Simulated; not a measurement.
# Ti5C8Cd, a composed functional: a self-consistent calculation at fixed positions

Program: an electronic-structure code (development build), plane waves with its own PAW datasets. The cell is a known structure type with other elements put in, at an estimated volume. It was generated, and needn't be a real material.

## Input

Lengths are in Å, energies in eV and positions fractional. Keys for the starting density, mixing and convergence are left out.

```yaml
crystal:
  lattice:
    - [0.0, 2.83066, 0.0]
    - [7.414743, -1.41533, 0.0]
    - [1.756109, 0.0, -6.975917]
  atoms:
    - { symbol: Ti, position: [0.154, 0.308, 0.5061] }
    - { symbol: Ti, position: [0.846, 0.692, 0.4939] }
    - { symbol: Ti, position: [0.7919, 0.5838, 0.849] }
    - { symbol: Ti, position: [0.2081, 0.4162, 0.151] }
    - { symbol: C, position: [0.6606, 0.3212, 0.9993] }
    - { symbol: C, position: [0.3394, 0.6788, 0.0007] }
    - { symbol: C, position: [0.9268, 0.8536, 0.6767] }
    - { symbol: C, position: [0.0732, 0.1464, 0.3233] }
    - { symbol: Ti, position: [0.5, 0.0, 0.5] }
    - { symbol: C, position: [0.2584, 0.5168, 0.6618] }
    - { symbol: C, position: [0.7416, 0.4832, 0.3382] }
    - { symbol: C, position: [0.586, 0.172, 0.6838] }
    - { symbol: C, position: [0.414, 0.828, 0.3162] }
    - { symbol: Cd, position: [0.0, 0.0, 0.0] }
kpoints:
  mp_grid: { grid: [6, 3, 3], shift: [0.0, 0.0, 0.5] }
magnetization:
  spin_polarized: false
scf:
  occupations: { method: fermi_dirac }
  lower_state_search: "off"
hamiltonian:
  pseudopotentials: { kind: paw }
  xc: { exchange: { pbe: 0.79, b88: 0.21 }, correlation: pbe }
basis:
  ecutwfc: 420
```

## Result

- Free energy: -22753.2247 eV per cell, -1625.2303 eV per atom (its zero depends on the PAW datasets)
- Energy extrapolated to zero smearing: -22753.0595 eV per cell
- Valence electrons: 112
- k-points at the start of the run: 28
- Spin: not polarised

Electrons near each atom are the smooth valence density's integral over a sphere (radii in Å: Ti 1.40, C 1.06, Cd 1.40). The spheres may overlap, only waves up to 11 Å⁻¹ are summed, and the values aren't ionic charges.

| Atom | Electrons |
|---|---|
| Ti 1 | 12.26 |
| Ti 2 | 12.26 |
| Ti 3 | 12.27 |
| Ti 4 | 12.27 |
| C 5 | 3.68 |
| C 6 | 3.68 |
| C 7 | 3.83 |
| C 8 | 3.83 |
| Ti 9 | 12.31 |
| C 10 | 3.83 |
| C 11 | 3.83 |
| C 12 | 3.67 |
| C 13 | 3.67 |
| Cd 14 | 18.56 |

Long-wave Fourier components of the smooth valence density, as its integral over the cell times exp(-iG·r), in electrons:

| h k l | d, Å | Re | Im |
|---|---|---|---|
| 0 1 0 | 7.190 | 0.20 | 0.00 |
| 0 0 1 | 6.976 | -4.17 | 0.00 |
| 0 1 1 | 5.758 | -5.84 | 0.00 |
| 0 1 -1 | 4.489 | 8.82 | 0.00 |
| 0 2 0 | 3.595 | 16.5 | 0.00 |
| 0 2 1 | 3.570 | 31.0 | 0.00 |
| 0 1 2 | 3.491 | 9.53 | 0.00 |
| 0 0 2 | 3.488 | 30.0 | 0.00 |
| 0 2 -1 | 2.919 | 7.11 | 0.00 |
| 0 2 2 | 2.879 | 17.2 | 0.00 |
| 0 1 -2 | 2.875 | 23.4 | 0.00 |
| 1 0 0 | 2.777 | 15.0 | 0.00 |
| 1 -1 0 | 2.777 | 15.0 | 0.00 |
| 1 0 1 | 2.623 | 1.16 | 0.00 |

This state isn't known to be the ground state.
